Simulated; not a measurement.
# P8Pb8, a composed functional: a self-consistent calculation at fixed positions

Program: an electronic-structure code (development build), plane waves with its own PAW datasets. The cell is a slab in vacuum. It was generated, and needn't be a real material.

## Input

Lengths are in Å, energies in eV and positions fractional. Keys for the starting density, mixing and convergence are left out.

```yaml
crystal:
  lattice:
    - [7.100032, 0.0, 0.0]
    - [0.543774, -12.935882, 0.0]
    - [0.0, 0.0, 22.07434698]
  atoms:
    - { symbol: P, position: [0.284056, 0.387876, 0.45170987] }
    - { symbol: P, position: [0.787985, 0.083998, 0.38506235] }
    - { symbol: P, position: [0.729931, 0.560511, 0.54767679] }
    - { symbol: P, position: [0.211638, 0.874997, 0.61042242] }
    - { symbol: Pb, position: [0.802445, 0.33958, 0.41820478] }
    - { symbol: Pb, position: [0.298475, 0.132726, 0.41899347] }
    - { symbol: Pb, position: [0.190633, 0.609467, 0.57599978] }
    - { symbol: Pb, position: [0.705035, 0.819557, 0.58131708] }
    - { symbol: Pb, position: [0.380516, 0.313575, 0.61493765] }
    - { symbol: Pb, position: [0.861252, 0.105223, 0.54481569] }
    - { symbol: Pb, position: [0.611463, 0.634896, 0.38807767] }
    - { symbol: Pb, position: [0.114145, 0.840902, 0.44580951] }
    - { symbol: P, position: [0.14392, 0.585068, 0.41338887] }
    - { symbol: P, position: [0.639879, 0.898144, 0.41604223] }
    - { symbol: P, position: [0.858959, 0.359503, 0.58072908] }
    - { symbol: P, position: [0.356435, 0.0595, 0.57700536] }
kpoints:
  mp_grid: { grid: [3, 2, 1], shift: [0.0, 0.0, 0.0] }
magnetization:
  spin_polarized: false
scf:
  occupations: { method: fermi_dirac }
  lower_state_search: "off"
hamiltonian:
  pseudopotentials: { kind: paw }
  xc: { exchange: r2scan, correlation: pbesol }
efield:
  axis: 3
  dipole_correction: true
basis:
  ecutwfc: 500
```

## Result

- Free energy: -101554.8597 eV per cell, -6347.1787 eV per atom (its zero depends on the PAW datasets)
- Energy extrapolated to zero smearing: -101554.6792 eV per cell
- Valence electrons: 152
- k-points at the start of the run: 4
- Spin: not polarised

Electrons near each atom are the smooth valence density's integral over a sphere (radii in Å: P 1.39, Pb 1.40). The spheres may overlap, only waves up to 11 Å⁻¹ are summed, and the values aren't ionic charges.

| Atom | Electrons |
|---|---|
| P 1 | 3.88 |
| P 2 | 3.91 |
| P 3 | 3.88 |
| P 4 | 3.89 |
| Pb 5 | 11.70 |
| Pb 6 | 11.71 |
| Pb 7 | 11.70 |
| Pb 8 | 11.71 |
| Pb 9 | 11.71 |
| Pb 10 | 11.71 |
| Pb 11 | 11.71 |
| Pb 12 | 11.71 |
| P 13 | 3.89 |
| P 14 | 3.90 |
| P 15 | 3.88 |
| P 16 | 3.91 |

Long-wave Fourier components of the smooth valence density, as its integral over the cell times exp(-iG·r), in electrons:

| h k l | d, Å | Re | Im |
|---|---|---|---|
| 0 0 1 | 22.074 | -129 | -1.47 |
| 0 1 0 | 12.936 | 1.59 | -0.35 |
| 0 1 1 | 11.161 | -2.17 | -0.08 |
| 0 1 -1 | 11.161 | -3.23 | 0.01 |
| 0 0 2 | 11.037 | 72.3 | 2.13 |
| 0 1 2 | 8.396 | 6.36 | 1.10 |
| 0 1 -2 | 8.396 | 4.41 | 0.56 |
| 0 0 3 | 7.358 | -5.89 | -1.61 |
| 1 0 0 | 7.094 | 0.73 | 1.07 |
| 1 0 1 | 6.754 | 3.76 | -1.38 |
| 1 0 -1 | 6.754 | -11.0 | -0.71 |
| 0 2 0 | 6.468 | -12.0 | -4.21 |
| 0 1 3 | 6.396 | -12.6 | -1.99 |
| 0 1 -3 | 6.396 | -3.33 | -0.55 |

This state isn't known to be the ground state.
